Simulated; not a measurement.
# Ge2Tb2Ti2, r2SCAN +U: a self-consistent calculation at fixed positions

Program: an electronic-structure code (development build), plane waves with its own PAW datasets. The cell is strained, with displaced atoms. It was generated, and needn't be a real material.

## Input

Lengths are in Å, energies in eV and positions fractional. Keys for the starting density, mixing and convergence are left out.

```yaml
crystal:
  lattice:
    - [4.195341, 6.6e-05, -0.000434]
    - [6.6e-05, 4.196859, -4.1e-05]
    - [-0.00082, -7.7e-05, 7.930731]
  atoms:
    - { symbol: Ge, position: [0.241522, 0.297379, 0.293971] }
    - { symbol: Ge, position: [0.708919, 0.808155, 0.772333] }
    - { symbol: Tb, position: [0.27892, 0.291038, 0.679836], spin: 6.0 }
    - { symbol: Tb, position: [0.696541, 0.765295, 0.332892], spin: 6.0 }
    - { symbol: Ti, position: [0.704895, 0.307575, 0.000273], spin: 1.0 }
    - { symbol: Ti, position: [0.219914, 0.737721, 0.013671], spin: 1.0 }
kpoints:
  mp_grid: { grid: [4, 4, 3], shift: [0.0, 0.0, 0.0] }
magnetization:
  spin_polarized: true
scf:
  occupations: { method: fermi_dirac }
hamiltonian:
  pseudopotentials: { kind: paw }
  xc: r2scan
  hubbard:
    projectors: all-electron-ortho-atomic
    sites:
      - { species: Tb, l: f, u: 6.05, j: 0.74 }
      - { species: Ti, l: d, u: 6.26, j: 0.92 }
basis:
  ecutwfc: 500
```

## Result

- Free energy: -33525.3195 eV per cell, -5587.5533 eV per atom (its zero depends on the PAW datasets)
- Energy extrapolated to zero smearing: -33525.2850 eV per cell
- Valence electrons: 90
- k-points at the start of the run: 26
- Spin: collinear
- Total spin moment of the cell: about 10.1 μB

Electrons near each atom are the smooth valence density's integral over a sphere (radii in Å: Ge 1.40, Tb 1.40, Ti 1.40). The spheres may overlap, only waves up to 11 Å⁻¹ are summed, and the values aren't ionic charges. The spin moments are the program's own, from other spheres that don't overlap.

| Atom | Electrons | Spin moment, μB |
|---|---|---|
| Ge 1 | 13.13 | -0.03 |
| Ge 2 | 13.21 | -0.03 |
| Tb 3 | 16.69 | 6.21 |
| Tb 4 | 16.72 | 6.20 |
| Ti 5 | 10.74 | -1.40 |
| Ti 6 | 10.69 | -1.39 |

Long-wave Fourier components of the smooth valence density, as its integral over the cell times exp(-iG·r), in electrons:

| h k l | d, Å | Re | Im |
|---|---|---|---|
| 0 0 1 | 7.931 | 4.13 | 0.05 |
| 0 1 0 | 4.197 | -5.45 | 0.71 |
| 1 0 0 | 4.195 | -10.5 | -1.12 |
| 0 0 2 | 3.965 | -18.8 | 8.84 |
| 0 1 -1 | 3.709 | -5.08 | 0.80 |
| 0 1 1 | 3.709 | 2.20 | 6.51 |
| 1 0 -1 | 3.709 | 0.81 | 5.47 |
| 1 0 1 | 3.708 | 2.89 | 1.78 |
| 1 1 0 | 2.967 | -26.1 | 6.88 |
| 1 -1 0 | 2.967 | 25.7 | 9.46 |
| 0 1 -2 | 2.882 | 11.6 | -1.91 |
| 0 1 2 | 2.882 | -16.9 | 3.43 |
| 1 0 -2 | 2.882 | 20.5 | 3.06 |
| 1 0 2 | 2.881 | -11.7 | -1.42 |

A later search on this cell and these settings reached a lower state, so the state above isn't the ground state. An open f shell has many self-consistent states, and a run often ends in a higher one.
